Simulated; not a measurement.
# O8Ti4Mg2, PBE: a self-consistent calculation at fixed positions

Program: an electronic-structure code (development build), plane waves with its own PAW datasets. The cell matches entry 1541493 of the Crystallography Open Database, at 0.988 times its volume per atom.

## Input

Lengths are in Å, energies in eV and positions fractional. Keys for the starting density, mixing and convergence are left out.

```yaml
crystal:
  lattice:
    - [0.0, 4.22002423, 4.22002423]
    - [4.22002423, 0.0, 4.22002423]
    - [4.22002423, 4.22002423, 0.0]
  atoms:
    - { symbol: O, position: [0.375, 0.375, 0.375] }
    - { symbol: O, position: [0.375, 0.875, 0.875] }
    - { symbol: O, position: [0.375, 0.375, 0.875] }
    - { symbol: O, position: [0.875, 0.375, 0.875] }
    - { symbol: O, position: [0.875, 0.375, 0.375] }
    - { symbol: O, position: [0.875, 0.875, 0.875] }
    - { symbol: O, position: [0.375, 0.875, 0.375] }
    - { symbol: O, position: [0.875, 0.875, 0.375] }
    - { symbol: Ti, position: [0.625, 0.625, 0.625] }
    - { symbol: Ti, position: [0.125, 0.625, 0.625] }
    - { symbol: Ti, position: [0.625, 0.625, 0.125] }
    - { symbol: Ti, position: [0.625, 0.125, 0.625] }
    - { symbol: Mg, position: [0.0, 0.0, 0.0] }
    - { symbol: Mg, position: [0.25, 0.25, 0.25] }
kpoints:
  mp_grid: { grid: [4, 4, 4], shift: [0.0, 0.0, 0.0] }
magnetization:
  spin_polarized: true
scf:
  occupations: { method: fermi_dirac }
hamiltonian:
  pseudopotentials: { kind: paw }
  xc: pbe
total_charge: 1
basis:
  ecutwfc: 420
```

## Result

- Free energy: -18415.5391 eV per cell, -1315.3956 eV per atom (its zero depends on the PAW datasets)
- Energy extrapolated to zero smearing: -18415.4119 eV per cell
- Valence electrons: 115
- k-points at the start of the run: 8
- Spin: collinear, with every site's spin moment under 0.01 μB

Electrons near each atom are the smooth valence density's integral over a sphere (radii in Å: O 0.95, Ti 1.40, Mg 1.40). The spheres may overlap, only waves up to 11 Å⁻¹ are summed, and the values aren't ionic charges.

| Atom | Electrons |
|---|---|
| O 1 | 5.73 |
| O 2 | 5.73 |
| O 3 | 5.73 |
| O 4 | 5.73 |
| O 5 | 5.73 |
| O 6 | 5.73 |
| O 7 | 5.73 |
| O 8 | 5.73 |
| Ti 9 | 11.17 |
| Ti 10 | 11.17 |
| Ti 11 | 11.17 |
| Ti 12 | 11.17 |
| Mg 13 | 10.82 |
| Mg 14 | 10.82 |

Long-wave Fourier components of the smooth valence density, as its integral over the cell times exp(-iG·r), in electrons:

| h k l | d, Å | Re | Im |
|---|---|---|---|
| 0 0 1 | 4.873 | -4.97 | 4.97 |
| 0 1 0 | 4.873 | -4.97 | 4.97 |
| 1 0 0 | 4.873 | -4.97 | 4.97 |
| 1 1 1 | 4.873 | -4.97 | -4.97 |
| 0 1 -1 | 2.984 | 14.2 | 0.00 |
| 1 0 -1 | 2.984 | 14.2 | 0.00 |
| 1 1 2 | 2.984 | 14.2 | 0.00 |
| 1 2 1 | 2.984 | 14.2 | 0.00 |
| 1 -1 0 | 2.984 | 14.2 | 0.00 |
| 2 1 1 | 2.984 | 14.2 | 0.00 |
| 0 1 2 | 2.545 | 15.5 | 15.5 |
| 0 2 1 | 2.545 | 15.5 | 15.5 |
| 1 0 2 | 2.545 | 15.5 | 15.5 |
| 1 1 -1 | 2.545 | 15.5 | -15.5 |

This state isn't known to be the ground state.
